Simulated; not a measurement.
# HfLaNi2O2P2, r2SCAN: a self-consistent calculation at fixed positions

Program: an electronic-structure code (development build), plane waves with its own PAW datasets. The cell is a crystal's, with a point defect. It was generated, and needn't be a real material.

## Input

Lengths are in Å, energies in eV and positions fractional. Keys for the starting density, mixing and convergence are left out.

```yaml
crystal:
  lattice:
    - [3.840897, 0.04946, -0.016642]
    - [0.04946, 3.797631, -0.066937]
    - [-0.033317, -0.134003, 7.653928]
  atoms:
    - { symbol: Hf, position: [0.238165, 0.244878, 0.147895] }
    - { symbol: La, position: [0.746144, 0.750507, 0.847475] }
    - { symbol: Ni, position: [0.743174, 0.237012, 0.500859] }
    - { symbol: Ni, position: [0.231188, 0.740039, 0.500107] }
    - { symbol: O, position: [0.740671, 0.26657, 0.99279] }
    - { symbol: O, position: [0.235951, 0.748439, 0.006205] }
    - { symbol: P, position: [0.25218, 0.248086, 0.619333] }
    - { symbol: P, position: [0.748852, 0.745669, 0.368211] }
kpoints:
  mp_grid: { grid: [5, 5, 3], shift: [0.0, 0.5, 0.5] }
magnetization:
  spin_polarized: false
scf:
  occupations: { method: fermi_dirac, width: 0.0316 }
  lower_state_search: "off"
hamiltonian:
  pseudopotentials: { kind: paw }
  xc: r2scan
basis:
  ecutwfc: 500
```

## Result

- Free energy: -36352.5771 eV per cell, -4544.0721 eV per atom (its zero depends on the PAW datasets)
- Energy extrapolated to zero smearing: -36352.5728 eV per cell
- Valence electrons: 95
- k-points at the start of the run: 38
- Spin: not polarised

Electrons near each atom are the smooth valence density's integral over a sphere (radii in Å: Hf 1.40, La 1.40, Ni 1.38, O 0.95, P 1.39). The spheres may overlap, only waves up to 11 Å⁻¹ are summed, and the values aren't ionic charges.

| Atom | Electrons |
|---|---|
| Hf 1 | 23.75 |
| La 2 | 8.55 |
| Ni 3 | 18.62 |
| Ni 4 | 18.63 |
| O 5 | 5.84 |
| O 6 | 5.83 |
| P 7 | 5.48 |
| P 8 | 5.25 |

Long-wave Fourier components of the smooth valence density, as its integral over the cell times exp(-iG·r), in electrons:

| h k l | d, Å | Re | Im |
|---|---|---|---|
| 0 0 1 | 7.650 | -9.21 | -11.8 |
| 1 0 0 | 3.840 | 2.56 | -13.8 |
| 0 0 2 | 3.825 | 32.5 | -13.7 |
| 0 1 0 | 3.795 | 0.31 | -13.9 |
| 0 1 -1 | 3.448 | 14.8 | -7.73 |
| 1 0 -1 | 3.443 | 16.0 | -6.93 |
| 1 0 1 | 3.421 | -16.3 | -9.43 |
| 0 1 1 | 3.353 | -15.5 | -8.48 |
| 0 1 -2 | 2.742 | 20.7 | 3.86 |
| 1 1 0 | 2.735 | 11.8 | 2.38 |
| 1 0 -2 | 2.721 | 22.9 | 4.55 |
| 1 0 2 | 2.699 | -21.1 | 2.02 |
| 1 -1 0 | 2.665 | -12.2 | -0.53 |
| 0 1 2 | 2.648 | -20.6 | 2.67 |

This state isn't known to be the ground state.
